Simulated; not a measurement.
# Lu2Ge4, r2SCAN: a self-consistent calculation at fixed positions

Program: an electronic-structure code (development build), plane waves with its own PAW datasets. The cell is a known structure type with other elements put in, at an estimated volume. It was generated, and needn't be a real material.

## Input

Lengths are in Å, energies in eV and positions fractional. Keys for the starting density, mixing and convergence are left out.

```yaml
crystal:
  lattice:
    - [3.95753, 0.0, 0.0]
    - [1.978765, -7.781463, 0.0]
    - [0.0, 0.0, -3.920604]
  atoms:
    - { symbol: Lu, position: [0.106, 0.788, 0.75] }
    - { symbol: Lu, position: [0.894, 0.212, 0.25] }
    - { symbol: Ge, position: [0.75, 0.5, 0.75] }
    - { symbol: Ge, position: [0.25, 0.5, 0.25] }
    - { symbol: Ge, position: [0.441, 0.118, 0.75] }
    - { symbol: Ge, position: [0.559, 0.882, 0.25] }
kpoints:
  mp_grid: { grid: [5, 3, 5], shift: [0.0, 0.5, 0.5] }
magnetization:
  spin_polarized: false
scf:
  occupations: { method: fermi_dirac }
  lower_state_search: "off"
hamiltonian:
  pseudopotentials: { kind: paw }
  xc: r2scan
basis:
  ecutwfc: 500
```

## Result

- Free energy: -46702.4869 eV per cell, -7783.7478 eV per atom (its zero depends on the PAW datasets)
- Energy extrapolated to zero smearing: -46702.4448 eV per cell
- Valence electrons: 106
- k-points at the start of the run: 24
- Spin: not polarised

Electrons near each atom are the smooth valence density's integral over a sphere (radii in Å: Lu 1.40, Ge 1.40). The spheres may overlap, only waves up to 11 Å⁻¹ are summed, and the values aren't ionic charges.

| Atom | Electrons |
|---|---|
| Lu 1 | 22.91 |
| Lu 2 | 22.91 |
| Ge 3 | 12.91 |
| Ge 4 | 12.91 |
| Ge 5 | 13.05 |
| Ge 6 | 13.05 |

Long-wave Fourier components of the smooth valence density, as its integral over the cell times exp(-iG·r), in electrons:

| h k l | d, Å | Re | Im |
|---|---|---|---|
| 0 1 0 | 7.782 | 4.16 | 0.00 |
| 0 2 0 | 3.891 | -10.9 | 0.00 |
| 1 0 0 | 3.836 | 10.2 | 0.00 |
| 1 1 0 | 3.836 | 10.1 | 0.00 |
| 0 1 1 | 3.501 | -22.0 | 0.00 |
| 0 1 -1 | 3.501 | 22.0 | 0.00 |
| 1 2 0 | 3.147 | -23.4 | 0.00 |
| 1 -1 0 | 3.147 | -23.4 | 0.00 |
| 0 2 1 | 2.762 | 3.46 | 0.00 |
| 0 2 -1 | 2.762 | -3.46 | 0.00 |
| 1 0 1 | 2.742 | 8.31 | 0.00 |
| 1 0 -1 | 2.742 | -8.31 | 0.00 |
| 1 1 1 | 2.742 | -8.31 | 0.00 |
| 1 1 -1 | 2.742 | 8.31 | 0.00 |

This state isn't known to be the ground state.
